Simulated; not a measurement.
# CaO2, PBE: a self-consistent calculation at fixed positions

Program: an electronic-structure code (development build), plane waves with its own PAW datasets. The cell is a known structure type with other elements put in, at an estimated volume. It was generated, and needn't be a real material.

## Input

Lengths are in Å, energies in eV and positions fractional. Keys for the starting density, mixing and convergence are left out.

```yaml
crystal:
  lattice:
    - [0.0, 2.807604, 2.807604]
    - [2.807604, 0.0, 2.807604]
    - [2.807604, 2.807604, 0.0]
  atoms:
    - { symbol: Ca, position: [0.0, 0.0, 0.0] }
    - { symbol: O, position: [0.25, 0.25, 0.25] }
    - { symbol: O, position: [0.75, 0.75, 0.75] }
kpoints:
  mp_grid: { grid: [6, 6, 6], shift: [0.0, 0.0, 0.0] }
magnetization:
  spin_polarized: false
scf:
  occupations: { method: fermi_dirac, width: 0.0105 }
  lower_state_search: "off"
hamiltonian:
  pseudopotentials: { kind: paw }
  xc: pbe
basis:
  ecutwfc: 420
```

## Result

- Free energy: -2950.5332 eV per cell, -983.5111 eV per atom (its zero depends on the PAW datasets)
- Energy extrapolated to zero smearing: -2950.5313 eV per cell
- Valence electrons: 22
- k-points at the start of the run: 16
- Spin: not polarised

Electrons near each atom are the smooth valence density's integral over a sphere (radii in Å: Ca 1.40, O 0.95). The spheres may overlap, only waves up to 11 Å⁻¹ are summed, and the values aren't ionic charges.

| Atom | Electrons |
|---|---|
| Ca 1 | 8.54 |
| O 2 | 5.38 |
| O 3 | 5.38 |

Long-wave Fourier components of the smooth valence density, as the integral over the cell of the density times exp(-iG·r), in electrons:

| h k l | d, Å | Re | Im |
|---|---|---|---|
| 0 0 1 | 3.242 | 6.00 | 0.00 |
| 0 1 0 | 3.242 | 6.00 | 0.00 |
| 1 0 0 | 3.242 | 6.00 | 0.00 |
| 1 1 1 | 3.242 | 6.00 | 0.00 |
| 0 1 1 | 2.808 | -3.09 | 0.00 |
| 1 0 1 | 2.808 | -3.09 | 0.00 |
| 1 1 0 | 2.808 | -3.09 | 0.00 |
| 0 1 -1 | 1.985 | 9.35 | 0.00 |
| 1 0 -1 | 1.985 | 9.35 | 0.00 |
| 1 1 2 | 1.985 | 9.35 | 0.00 |
| 1 2 1 | 1.985 | 9.35 | 0.00 |
| 1 -1 0 | 1.985 | 9.35 | 0.00 |
| 2 1 1 | 1.985 | 9.35 | 0.00 |
| 0 1 2 | 1.693 | 2.67 | 0.00 |

This state isn't known to be the ground state.
